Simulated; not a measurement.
# Na6Mo2O6N2, r2SCAN: a self-consistent calculation at fixed positions

Program: an electronic-structure code (development build), plane waves with its own PAW datasets. The cell is a slab in vacuum. It was generated, and needn't be a real material.

## Input

Lengths are in Å, energies in eV and positions fractional. Keys for the starting density, mixing and convergence are left out.

```yaml
crystal:
  lattice:
    - [6.128686, 0.0, 0.0]
    - [-0.074116, 5.578129, 0.0]
    - [0.0, 0.0, 22.84750182]
  atoms:
    - { symbol: Na, position: [0.347731, 0.97799, 0.61646371] }
    - { symbol: Na, position: [0.701776, 0.465199, 0.61933102] }
    - { symbol: Na, position: [0.354667, 0.978012, 0.45369166] }
    - { symbol: Na, position: [0.691378, 0.487686, 0.45645986] }
    - { symbol: Mo, position: [0.823075, 0.985782, 0.53934148] }
    - { symbol: Mo, position: [0.164421, 0.494754, 0.37326499] }
    - { symbol: O, position: [0.704724, 0.859171, 0.5981635] }
    - { symbol: O, position: [0.32459, 0.377981, 0.62796808] }
    - { symbol: O, position: [0.684547, 0.902963, 0.47177531] }
    - { symbol: O, position: [0.320276, 0.392761, 0.44484602] }
    - { symbol: Na, position: [0.844779, 0.969986, 0.37203192] }
    - { symbol: Na, position: [0.162229, 0.466065, 0.53340789] }
    - { symbol: "N", position: [0.184944, 0.825205, 0.3731659] }
    - { symbol: "N", position: [0.845706, 0.329092, 0.53754821] }
    - { symbol: O, position: [0.113644, 0.88775, 0.53509007] }
    - { symbol: O, position: [0.887239, 0.400354, 0.37618503] }
kpoints:
  mp_grid: { grid: [3, 3, 1], shift: [0.0, 0.5, 0.0] }
magnetization:
  spin_polarized: false
scf:
  occupations: { method: methfessel_paxton, width: 0.0875 }
  lower_state_search: "off"
hamiltonian:
  pseudopotentials: { kind: paw }
  xc: r2scan
efield:
  axis: 3
  dipole_correction: true
basis:
  ecutwfc: 500
```

## Result

- Free energy: -23050.3056 eV per cell, -1440.6441 eV per atom (its zero depends on the PAW datasets)
- Energy extrapolated to zero smearing: -23050.2969 eV per cell
- Valence electrons: 128
- k-points at the start of the run: 5
- Spin: not polarised

Electrons near each atom are the smooth valence density's integral over a sphere (radii in Å: Na 1.40, Mo 1.40, O 0.95, N 1.02). The spheres may overlap, only waves up to 11 Å⁻¹ are summed, and the values aren't ionic charges.

| Atom | Electrons |
|---|---|
| Na 1 | 8.31 |
| Na 2 | 8.40 |
| Na 3 | 8.50 |
| Na 4 | 8.45 |
| Mo 5 | 14.11 |
| Mo 6 | 13.27 |
| O 7 | 5.87 |
| O 8 | 5.41 |
| O 9 | 5.76 |
| O 10 | 5.61 |
| Na 11 | 8.29 |
| Na 12 | 8.53 |
| N 13 | 4.79 |
| N 14 | 4.82 |
| O 15 | 5.69 |
| O 16 | 5.73 |

Long-wave Fourier components of the smooth valence density, as its integral over the cell times exp(-iG·r), in electrons:

| h k l | d, Å | Re | Im |
|---|---|---|---|
| 0 0 1 | 22.848 | -107 | -4.53 |
| 0 0 2 | 11.424 | 57.0 | 4.37 |
| 0 0 3 | 7.616 | -4.48 | 0.84 |
| 1 0 0 | 6.128 | 9.28 | 2.14 |
| 1 0 1 | 5.919 | -12.1 | -15.9 |
| 1 0 -1 | 5.919 | -2.36 | 8.62 |
| 0 0 4 | 5.712 | -25.3 | -6.95 |
| 0 1 0 | 5.578 | -0.87 | 0.69 |
| 0 1 1 | 5.419 | 0.67 | 4.29 |
| 0 1 -1 | 5.419 | -3.57 | -5.96 |
| 1 0 2 | 5.400 | 10.5 | 20.5 |
| 1 0 -2 | 5.400 | -5.28 | -6.98 |
| 0 1 2 | 5.013 | 4.34 | -7.49 |
| 0 1 -2 | 5.013 | 8.70 | 9.63 |

This state isn't known to be the ground state.
